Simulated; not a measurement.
# La2Pt4, a composed functional: a self-consistent calculation at fixed positions

Program: an electronic-structure code (development build), plane waves with its own PAW datasets. The cell is a known structure type with other elements put in, then strained and with its atoms displaced. It was generated, and needn't be a real material.

## Input

Lengths are in Å, energies in eV and positions fractional. Keys for the starting density, mixing and convergence are left out.

```yaml
crystal:
  lattice:
    - [-0.015836, 4.09527, 3.964926]
    - [3.887618, -0.028738, 3.977829]
    - [3.857373, 4.077927, 0.001508]
  atoms:
    - { symbol: La, position: [0.996098, 0.042235, 0.017888] }
    - { symbol: La, position: [0.202868, 0.291865, 0.287828] }
    - { symbol: Pt, position: [0.65093, 0.586139, 0.620513] }
    - { symbol: Pt, position: [0.198231, 0.573669, 0.613919] }
    - { symbol: Pt, position: [0.653813, 0.608661, 0.139454] }
    - { symbol: Pt, position: [0.618358, 0.110546, 0.614907] }
kpoints:
  mp_grid: { grid: [2, 2, 2], shift: [0, 0, 0] }
magnetization:
  spin_polarized: false
scf:
  occupations: { method: fermi_dirac }
hamiltonian:
  pseudopotentials: { kind: paw }
  xc:
    exchange: pbe
    correlation: pbe
    exx: { coeff: 0.421, omega: 0.336 }
basis:
  ecutwfc: 420
```

## Result

The hybrid ran on the mesh above. Its free energy and density were then corrected to a 4×4×4 mesh, by adding the change that a PBE run showed between the two meshes.

- Free energy: -62628.0845 eV per cell, -10438.0141 eV per atom (its zero depends on the PAW datasets)
- Valence electrons: 94
- k-points at the start of the run: 8
- Spin: not polarised

Electrons near each atom are the smooth valence density's integral over a sphere (radii in Å: La 1.40, Pt 1.40). The spheres may overlap, only waves up to 11 Å⁻¹ are summed, and the values aren't ionic charges.

| Atom | Electrons |
|---|---|
| La 1 | 8.19 |
| La 2 | 8.23 |
| Pt 3 | 17.12 |
| Pt 4 | 17.19 |
| Pt 5 | 17.11 |
| Pt 6 | 17.12 |

Long-wave Fourier components of the smooth valence density, as its integral over the cell times exp(-iG·r), in electrons:

| h k l | d, Å | Re | Im |
|---|---|---|---|
| 0 1 0 | 4.624 | -20.7 | 5.42 |
| 1 0 0 | 4.604 | -13.8 | 13.5 |
| 1 1 1 | 4.581 | -13.9 | -14.4 |
| 0 0 1 | 4.577 | -17.9 | 10.5 |
| 1 0 1 | 4.101 | 8.44 | -2.20 |
| 1 1 0 | 3.971 | -0.15 | -1.73 |
| 0 1 1 | 3.880 | 6.72 | 1.98 |
| 0 1 -1 | 2.857 | 6.60 | 1.89 |
| 2 1 1 | 2.849 | 7.31 | 3.85 |
| 1 -1 0 | 2.835 | 8.05 | 3.68 |
| 1 1 2 | 2.802 | 6.15 | 0.82 |
| 1 2 1 | 2.780 | 6.37 | -8.06 |
| 1 0 -1 | 2.770 | 7.36 | 6.06 |
| 1 -1 1 | 2.463 | 10.4 | -16.9 |

This state isn't known to be the ground state.
